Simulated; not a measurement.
# CdCrF6, a composed functional: a self-consistent calculation at fixed positions

Program: an electronic-structure code (development build), plane waves with its own PAW datasets. The cell is a slab in vacuum. It was generated, and needn't be a real material.

## Input

Lengths are in Å, energies in eV and positions fractional. Keys for the starting density, mixing and convergence are left out.

```yaml
crystal:
  lattice:
    - [5.306202, 0.0, 0.0]
    - [-0.173108, -7.587903, 0.0]
    - [0.0, 0.0, 11.657112]
  atoms:
    - { symbol: Cd, position: [0.2479, 0.290782, 0.120445] }
    - { symbol: Cr, position: [0.233134, 0.749465, 0.133676], spin: 3.0 }
    - { symbol: F, position: [0.906119, 0.358036, 0.21184] }
    - { symbol: F, position: [0.398296, 0.566602, 0.122087] }
    - { symbol: F, position: [0.932976, 0.676978, 0.0441] }
    - { symbol: F, position: [0.602577, 0.169983, 0.008207] }
    - { symbol: F, position: [0.11606, 0.969956, 0.129407] }
    - { symbol: F, position: [0.534073, 0.835258, 0.195161] }
kpoints:
  mp_grid: { grid: [4, 3, 1], shift: [0.5, 0.5, 0.0] }
magnetization:
  spin_polarized: true
scf:
  occupations: { method: fermi_dirac }
hamiltonian:
  pseudopotentials: { kind: paw }
  xc: { exchange: r2scan, correlation: pbe }
basis:
  ecutwfc: 500
```

## Result

- Free energy: -16505.0731 eV per cell, -2063.1341 eV per atom (its zero depends on the PAW datasets)
- Energy extrapolated to zero smearing: -16505.0018 eV per cell
- Valence electrons: 76
- k-points at the start of the run: 6
- Spin: collinear
- Total spin moment of the cell: about 2.0 μB

Electrons near each atom are the smooth valence density's integral over a sphere (radii in Å: Cd 1.40, Cr 1.40, F 0.96). The spheres may overlap, only waves up to 11 Å⁻¹ are summed, and the values aren't ionic charges. The spin moments are the program's own, from other spheres that don't overlap.

| Atom | Electrons | Spin moment, μB |
|---|---|---|
| Cd 1 | 18.32 | 0.00 |
| Cr 2 | 14.49 | 1.82 |
| F 3 | 6.64 | -0.07 |
| F 4 | 6.83 | 0.00 |
| F 5 | 6.64 | -0.09 |
| F 6 | 6.53 | -0.34 |
| F 7 | 6.73 | -0.02 |
| F 8 | 6.68 | -0.05 |

Long-wave Fourier components of the smooth valence density, as its integral over the cell times exp(-iG·r), in electrons:

| h k l | d, Å | Re | Im |
|---|---|---|---|
| 0 0 1 | 11.657 | 50.2 | -48.4 |
| 0 1 0 | 7.588 | -4.68 | -0.46 |
| 0 1 1 | 6.359 | -0.88 | 3.21 |
| 0 1 -1 | 6.359 | -4.28 | -5.01 |
| 0 0 2 | 5.829 | 0.80 | -54.0 |
| 1 0 0 | 5.305 | 0.97 | -24.6 |
| 1 0 1 | 4.828 | -19.4 | -19.0 |
| 1 0 -1 | 4.828 | 19.8 | -15.6 |
| 0 1 2 | 4.622 | 3.66 | 2.15 |
| 0 1 -2 | 4.622 | -1.75 | -7.21 |
| 1 -1 0 | 4.395 | -2.73 | 2.59 |
| 1 1 0 | 4.302 | -2.10 | 2.38 |
| 1 -1 1 | 4.112 | 8.52 | -2.64 |
| 1 -1 -1 | 4.112 | -7.24 | -4.20 |

This state isn't known to be the ground state.
